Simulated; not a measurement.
# Si4O2N4, PBE: a self-consistent calculation at fixed positions

Program: an electronic-structure code (development build), plane waves with its own PAW datasets. The cell matches entry 1001786 of the Crystallography Open Database, at 0.971 times its volume per atom.

## Input

Lengths are in Å, energies in eV and positions fractional. Keys for the starting density, mixing and convergence are left out.

```yaml
crystal:
  lattice:
    - [4.40165, 2.712002, 0.0]
    - [4.40165, -2.712002, 0.0]
    - [0.0, 0.0, -4.782502]
  atoms:
    - { symbol: Si, position: [0.3305, 0.0281, 0.7202] }
    - { symbol: Si, position: [0.6695, 0.9719, 0.2202] }
    - { symbol: Si, position: [0.9719, 0.6695, 0.7202] }
    - { symbol: Si, position: [0.0281, 0.3305, 0.2202] }
    - { symbol: O, position: [0.218, 0.782, 0.77] }
    - { symbol: O, position: [0.782, 0.218, 0.27] }
    - { symbol: "N", position: [0.3449, 0.0869, 0.3638] }
    - { symbol: "N", position: [0.6551, 0.9131, 0.8638] }
    - { symbol: "N", position: [0.9131, 0.6551, 0.3638] }
    - { symbol: "N", position: [0.0869, 0.3449, 0.8638] }
kpoints:
  mp_grid: { grid: [4, 4, 4], shift: [0.0, 0.0, 0.5] }
magnetization:
  spin_polarized: false
scf:
  occupations: { method: fermi_dirac }
  lower_state_search: "off"
hamiltonian:
  pseudopotentials: { kind: paw }
  xc: pbe
basis:
  ecutwfc: 420
```

## Result

- Free energy: -5224.8137 eV per cell, -522.4814 eV per atom (its zero depends on the PAW datasets)
- Energy extrapolated to zero smearing: -5224.8137 eV per cell
- Valence electrons: 48
- k-points at the start of the run: 14
- Spin: not polarised

Electrons near each atom are the smooth valence density's integral over a sphere (radii in Å: Si 1.40, O 0.95, N 1.02). The spheres may overlap, only waves up to 11 Å⁻¹ are summed, and the values aren't ionic charges.

| Atom | Electrons |
|---|---|
| Si 1 | 6.34 |
| Si 2 | 6.34 |
| Si 3 | 6.34 |
| Si 4 | 6.34 |
| O 5 | 5.96 |
| O 6 | 5.96 |
| N 7 | 5.44 |
| N 8 | 5.44 |
| N 9 | 5.44 |
| N 10 | 5.44 |

Long-wave Fourier components of the smooth valence density, as its integral over the cell times exp(-iG·r), in electrons:

| h k l | d, Å | Re | Im |
|---|---|---|---|
| 0 1 0 | 4.618 | 6.77 | 0.00 |
| 1 0 0 | 4.618 | 6.77 | 0.00 |
| 1 1 0 | 4.402 | -10.0 | 0.00 |
| 1 0 1 | 3.322 | 9.13 | 0.70 |
| 1 0 -1 | 3.322 | -9.13 | 0.70 |
| 0 1 1 | 3.322 | -9.13 | -0.70 |
| 0 1 -1 | 3.322 | 9.13 | -0.70 |
| 1 -1 0 | 2.712 | -9.35 | 0.00 |
| 1 2 0 | 2.581 | -4.79 | 0.00 |
| 2 1 0 | 2.581 | -4.79 | 0.00 |
| 0 0 2 | 2.391 | -10.6 | 12.9 |
| 1 -1 1 | 2.359 | -4.18 | 7.47 |
| 1 -1 -1 | 2.359 | 4.18 | 7.47 |
| 0 2 0 | 2.309 | -6.00 | 0.00 |

This state isn't known to be the ground state.
